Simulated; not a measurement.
# Ti4O11Sr4, LDA +U: a self-consistent calculation at fixed positions

Program: an electronic-structure code (development build), plane waves with its own PAW datasets. The cell is a crystal's, with a point defect. It was generated, and needn't be a real material.

## Input

Lengths are in Å, energies in eV and positions fractional. Keys for the starting density, mixing and convergence are left out.

```yaml
crystal:
  lattice:
    - [3.89964746, 3.89964746, 0.0]
    - [-3.89964746, 3.89964746, 0.0]
    - [0.0, 0.0, 7.79929493]
  atoms:
    - { symbol: Ti, position: [0.0, 0.0, 0.0] }
    - { symbol: Ti, position: [0.0, 0.0, 0.5] }
    - { symbol: Ti, position: [0.5, 0.5, 0.999011563] }
    - { symbol: Ti, position: [0.5, 0.5, 0.500988437], spin: 1.0 }
    - { symbol: O, position: [0.25, 0.75, 0.0] }
    - { symbol: O, position: [0.239356881, 0.760643119, 0.49995792] }
    - { symbol: O, position: [0.75, 0.25, 0.0] }
    - { symbol: O, position: [0.760643119, 0.239356881, 0.49995792] }
    - { symbol: O, position: [0.25, 0.25, 0.0] }
    - { symbol: O, position: [0.239356881, 0.239356881, 0.49995792] }
    - { symbol: O, position: [0.75, 0.75, 0.0] }
    - { symbol: O, position: [0.760643119, 0.760643119, 0.49995792] }
    - { symbol: O, position: [0.0, 0.0, 0.25] }
    - { symbol: O, position: [0.0, 0.0, 0.75] }
    - { symbol: O, position: [0.5, 0.5, 0.239356798] }
    - { symbol: Sr, position: [0.5, 0.0, 0.25] }
    - { symbol: Sr, position: [0.5, 0.0, 0.75] }
    - { symbol: Sr, position: [0.0, 0.5, 0.25] }
    - { symbol: Sr, position: [0.0, 0.5, 0.75] }
kpoints:
  mp_grid: { grid: [3, 3, 3], shift: [0.0, 0.0, 0.0] }
magnetization:
  spin_polarized: true
scf:
  occupations: { method: fermi_dirac }
hamiltonian:
  pseudopotentials: { kind: paw }
  xc: lda
  hubbard:
    projectors: all-electron-ortho-atomic
    sites: [{ species: Ti, l: d, u_eff: 4.78 }]
basis:
  ecutwfc: 420
total_charge: 1
```

## Result

- Free energy: -29712.7734 eV per cell, -1563.8302 eV per atom (its zero depends on the PAW datasets)
- Energy extrapolated to zero smearing: -29712.7661 eV per cell
- Valence electrons: 153
- k-points at the start of the run: 6
- Spin: collinear
- Total spin moment of the cell: about 0.9 μB

Electrons near each atom are the smooth valence density's integral over a sphere (radii in Å: Ti 1.40, O 0.95, Sr 1.40). The spheres may overlap, only waves up to 11 Å⁻¹ are summed, and the values aren't ionic charges. The spin moments are the program's own, from other spheres that don't overlap.

| Atom | Electrons | Spin moment, μB |
|---|---|---|
| Ti 1 | 11.97 | 0.00 |
| Ti 2 | 12.57 | 0.00 |
| Ti 3 | 11.84 | 0.08 |
| Ti 4 | 11.20 | 0.33 |
| O 5 | 5.71 | 0.00 |
| O 6 | 5.72 | -0.01 |
| O 7 | 5.71 | 0.00 |
| O 8 | 5.72 | -0.01 |
| O 9 | 5.71 | 0.00 |
| O 10 | 5.72 | -0.01 |
| O 11 | 5.71 | 0.00 |
| O 12 | 5.72 | -0.01 |
| O 13 | 5.72 | 0.01 |
| O 14 | 5.72 | 0.00 |
| O 15 | 5.70 | -0.01 |
| Sr 16 | 8.05 | 0.00 |
| Sr 17 | 8.05 | 0.01 |
| Sr 18 | 8.05 | 0.00 |
| Sr 19 | 8.05 | 0.01 |

Long-wave Fourier components of the smooth valence density, as its integral over the cell times exp(-iG·r), in electrons:

| h k l | d, Å | Re | Im |
|---|---|---|---|
| 0 0 1 | 7.799 | 0.38 | -5.75 |
| 0 1 0 | 5.515 | 7.23 | 0.00 |
| 1 0 0 | 5.515 | 7.23 | 0.00 |
| 0 1 1 | 4.503 | -1.82 | 5.33 |
| 0 1 -1 | 4.503 | -1.82 | -5.33 |
| 1 0 1 | 4.503 | -1.82 | 5.33 |
| 1 0 -1 | 4.503 | -1.82 | -5.33 |
| 0 0 2 | 3.900 | 35.4 | -0.71 |
| 1 1 0 | 3.900 | 25.0 | 0.00 |
| 1 -1 0 | 3.900 | 25.0 | 0.00 |
| 1 1 1 | 3.488 | 0.22 | -4.81 |
| 1 1 -1 | 3.488 | 0.22 | 4.81 |
| 1 -1 1 | 3.488 | 0.22 | -4.81 |
| 1 -1 -1 | 3.488 | 0.22 | 4.81 |

This state isn't known to be the ground state.
